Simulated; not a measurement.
# Cs2H2Ge3Ga2, r2SCAN: a self-consistent calculation at fixed positions

Program: an electronic-structure code (development build), plane waves with its own PAW datasets. The cell is a crystal's, with a point defect. It was generated, and needn't be a real material.

## Input

Lengths are in Å, energies in eV and positions fractional. Keys for the starting density, mixing and convergence are left out.

```yaml
crystal:
  lattice:
    - [4.779474, -0.001177, -5.621259]
    - [-2.390016, 4.13805, 0.000629]
    - [4.78207, 0.002031, 5.623465]
  atoms:
    - { symbol: Cs, position: [0.011327, 0.006333, 0.005944] }
    - { symbol: Cs, position: [0.518946, 0.000396, 0.509306] }
    - { symbol: H, position: [0.380653, 0.328868, 0.297572] }
    - { symbol: H, position: [0.89691, 0.394378, 0.800948] }
    - { symbol: Ge, position: [0.443785, 0.647251, 0.892853] }
    - { symbol: Ge, position: [0.936651, 0.670054, 0.378685] }
    - { symbol: Ga, position: [0.059559, 0.340707, 0.621973] }
    - { symbol: Ga, position: [0.561576, 0.355376, 0.111436] }
    - { symbol: Ge, position: [0.089758, 0.534058, 0.442763] }
kpoints:
  mp_grid: { grid: [3, 4, 3], shift: [0.5, 0.5, 0.5] }
magnetization:
  spin_polarized: false
scf:
  occupations: { method: fermi_dirac }
  lower_state_search: "off"
hamiltonian:
  pseudopotentials: { kind: paw }
  xc: r2scan
total_charge: -2
basis:
  ecutwfc: 500
```

## Result

- Free energy: -31864.4298 eV per cell, -3540.4922 eV per atom (its zero depends on the PAW datasets)
- Energy extrapolated to zero smearing: -31864.3815 eV per cell
- Valence electrons: 90
- k-points at the start of the run: 18
- Spin: not polarised

Electrons near each atom are the smooth valence density's integral over a sphere (radii in Å: Cs 1.40, H 0.66, Ge 1.40, Ga 1.40). The spheres may overlap, only waves up to 11 Å⁻¹ are summed, and the values aren't ionic charges.

| Atom | Electrons |
|---|---|
| Cs 1 | 6.80 |
| Cs 2 | 6.80 |
| H 3 | 0.62 |
| H 4 | 0.64 |
| Ge 5 | 12.84 |
| Ge 6 | 15.83 |
| Ga 7 | 12.79 |
| Ga 8 | 11.89 |
| Ge 9 | 16.69 |

Long-wave Fourier components of the smooth valence density, as its integral over the cell times exp(-iG·r), in electrons:

| h k l | d, Å | Re | Im |
|---|---|---|---|
| 0 0 1 | 6.670 | -10.6 | -4.61 |
| 1 0 0 | 6.665 | 10.7 | -5.99 |
| 1 0 -1 | 5.622 | -38.3 | 8.76 |
| 1 -1 0 | 4.398 | -7.88 | 4.07 |
| 0 1 -1 | 4.398 | 5.59 | -5.99 |
| 1 0 1 | 4.140 | -22.0 | 1.34 |
| 1 -1 1 | 4.139 | -1.03 | -1.57 |
| 0 1 0 | 4.138 | -27.1 | 2.73 |
| 1 0 -2 | 3.416 | 0.60 | -10.2 |
| 2 0 -1 | 3.414 | -1.05 | 9.66 |
| 0 0 2 | 3.335 | 18.4 | 8.44 |
| 1 -1 -1 | 3.334 | 47.0 | -3.72 |
| 0 1 -2 | 3.334 | 30.9 | 11.2 |
| 2 -1 0 | 3.333 | 5.79 | 5.01 |

This state isn't known to be the ground state.
